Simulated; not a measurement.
# Sb4Re2, PBE: a self-consistent calculation at fixed positions

Program: an electronic-structure code (development build), plane waves with its own PAW datasets. The cell is a known structure type with other elements put in, then strained and with its atoms displaced. It was generated, and needn't be a real material.

## Input

Lengths are in Å, energies in eV and positions fractional. Keys for the starting density, mixing and convergence are left out.

```yaml
crystal:
  lattice:
    - [3.941928, -0.025431, 0.045325]
    - [-0.025431, 4.161429, -0.009817]
    - [0.095121, -0.020602, 8.410269]
  atoms:
    - { symbol: Sb, position: [0.941485, 0.983303, 0.984329] }
    - { symbol: Sb, position: [0.556461, 0.484399, 0.014336] }
    - { symbol: Sb, position: [0.486701, 0.994953, 0.657392] }
    - { symbol: Sb, position: [0.991423, 0.475019, 0.366886] }
    - { symbol: Re, position: [0.470675, 0.000865, 0.292173] }
    - { symbol: Re, position: [0.963721, 0.53587, 0.733477] }
kpoints:
  mp_grid: { grid: [5, 4, 2], shift: [0.5, 0.0, 0.5] }
magnetization:
  spin_polarized: false
scf:
  occupations: { method: fermi_dirac, width: 0.0196 }
  lower_state_search: "off"
hamiltonian:
  pseudopotentials: { kind: paw }
  xc: pbe
basis:
  ecutwfc: 420
```

## Result

- Free energy: -47667.2943 eV per cell, -7944.5490 eV per atom (its zero depends on the PAW datasets)
- Energy extrapolated to zero smearing: -47667.2869 eV per cell
- Valence electrons: 90
- k-points at the start of the run: 20
- Spin: not polarised

Electrons near each atom are the smooth valence density's integral over a sphere (radii in Å: Sb 1.40, Re 1.40). The spheres may overlap, only waves up to 11 Å⁻¹ are summed, and the values aren't ionic charges.

| Atom | Electrons |
|---|---|
| Sb 1 | 13.33 |
| Sb 2 | 13.32 |
| Sb 3 | 13.06 |
| Sb 4 | 13.03 |
| Re 5 | 13.33 |
| Re 6 | 13.45 |

Long-wave Fourier components of the smooth valence density, as its integral over the cell times exp(-iG·r), in electrons:

| h k l | d, Å | Re | Im |
|---|---|---|---|
| 0 0 1 | 8.409 | 5.53 | 1.81 |
| 0 0 2 | 4.204 | -3.70 | 4.30 |
| 0 1 0 | 4.161 | 0.38 | 1.08 |
| 1 0 0 | 3.941 | -0.12 | 7.67 |
| 0 1 -1 | 3.736 | 3.55 | 1.94 |
| 0 1 1 | 3.723 | -4.50 | -0.44 |
| 1 0 1 | 3.600 | -2.64 | 12.0 |
| 1 0 -1 | 3.538 | 3.12 | 2.88 |
| 0 1 -2 | 2.964 | -3.55 | 6.02 |
| 0 1 2 | 2.951 | -0.16 | -9.34 |
| 1 0 2 | 2.909 | 1.53 | 19.6 |
| 1 -1 0 | 2.879 | -15.7 | -6.08 |
| 1 1 0 | 2.844 | -16.2 | -2.39 |
| 1 0 -2 | 2.843 | 1.66 | -8.10 |

This state isn't known to be the ground state.
